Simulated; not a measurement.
# Ag2Hg2As2S6, RPBE: a self-consistent calculation at fixed positions

Program: an electronic-structure code (development build), plane waves with its own PAW datasets. The cell is strained, with displaced atoms. It was generated, and needn't be a real material.

## Input

Lengths are in Å, energies in eV and positions fractional. Keys for the starting density, mixing and convergence are left out.

```yaml
crystal:
  lattice:
    - [-7.683671, -0.007919, 0.033823]
    - [-1.422234, -5.622824, 2.991666]
    - [-1.410675, 5.628911, 3.008518]
  atoms:
    - { symbol: Ag, position: [0.718333, 0.984734, 0.007454] }
    - { symbol: Ag, position: [0.240949, 0.978325, 0.961789] }
    - { symbol: Hg, position: [0.180964, 0.697351, 0.342577] }
    - { symbol: Hg, position: [0.706681, 0.33205, 0.673361] }
    - { symbol: As, position: [0.714052, 0.694925, 0.398244] }
    - { symbol: As, position: [0.22989, 0.374556, 0.625141] }
    - { symbol: S, position: [0.551664, 0.448001, 0.465418] }
    - { symbol: S, position: [0.098728, 0.404913, 0.395835] }
    - { symbol: S, position: [0.005149, 0.169104, 0.724923] }
    - { symbol: S, position: [0.523729, 0.77633, 0.199468] }
    - { symbol: S, position: [0.604886, 0.989662, 0.698482] }
    - { symbol: S, position: [0.069251, 0.760182, 0.027631] }
kpoints:
  mp_grid: { grid: [3, 4, 4], shift: [0.5, 0.0, 0.5] }
magnetization:
  spin_polarized: false
scf:
  occupations: { method: fermi_dirac, width: 0.0791 }
  lower_state_search: "off"
hamiltonian:
  pseudopotentials: { kind: paw }
  xc: rpbe
basis:
  ecutwfc: 420
```

## Result

- Free energy: -58007.1374 eV per cell, -4833.9281 eV per atom (its zero depends on the PAW datasets)
- Energy extrapolated to zero smearing: -58007.1374 eV per cell
- Valence electrons: 144
- k-points at the start of the run: 24
- Spin: not polarised

Electrons near each atom are the smooth valence density's integral over a sphere (radii in Å: Ag 1.40, Hg 1.40, As 1.40, S 1.32). The spheres may overlap, only waves up to 11 Å⁻¹ are summed, and the values aren't ionic charges.

| Atom | Electrons |
|---|---|
| Ag 1 | 17.98 |
| Ag 2 | 18.06 |
| Hg 3 | 18.67 |
| Hg 4 | 18.72 |
| As 5 | 14.88 |
| As 6 | 14.21 |
| S 7 | 5.46 |
| S 8 | 5.69 |
| S 9 | 5.27 |
| S 10 | 5.30 |
| S 11 | 6.21 |
| S 12 | 5.44 |

Long-wave Fourier components of the smooth valence density, as the integral over the cell of the density times exp(-iG·r), in electrons:

| h k l | d, Å | Re | Im |
|---|---|---|---|
| 1 0 0 | 6.934 | -1.08 | 0.74 |
| 0 1 -1 | 5.626 | 8.44 | 3.02 |
| 0 0 1 | 5.292 | -8.39 | 5.28 |
| 1 0 1 | 5.283 | -8.07 | -5.15 |
| 1 1 0 | 5.282 | 5.06 | 6.23 |
| 0 1 0 | 5.279 | 5.16 | 9.48 |
| 1 1 -1 | 4.375 | -4.45 | -7.49 |
| 1 -1 1 | 4.362 | -2.51 | -2.71 |
| 1 0 -1 | 3.599 | 8.06 | 1.74 |
| 2 1 0 | 3.594 | 1.06 | 2.36 |
| 1 -1 0 | 3.592 | -9.51 | 2.24 |
| 2 0 1 | 3.591 | -5.35 | 2.83 |
| 2 0 0 | 3.467 | -54.7 | -43.8 |
| 1 1 1 | 3.318 | 6.71 | 2.48 |

This state isn't known to be the ground state.
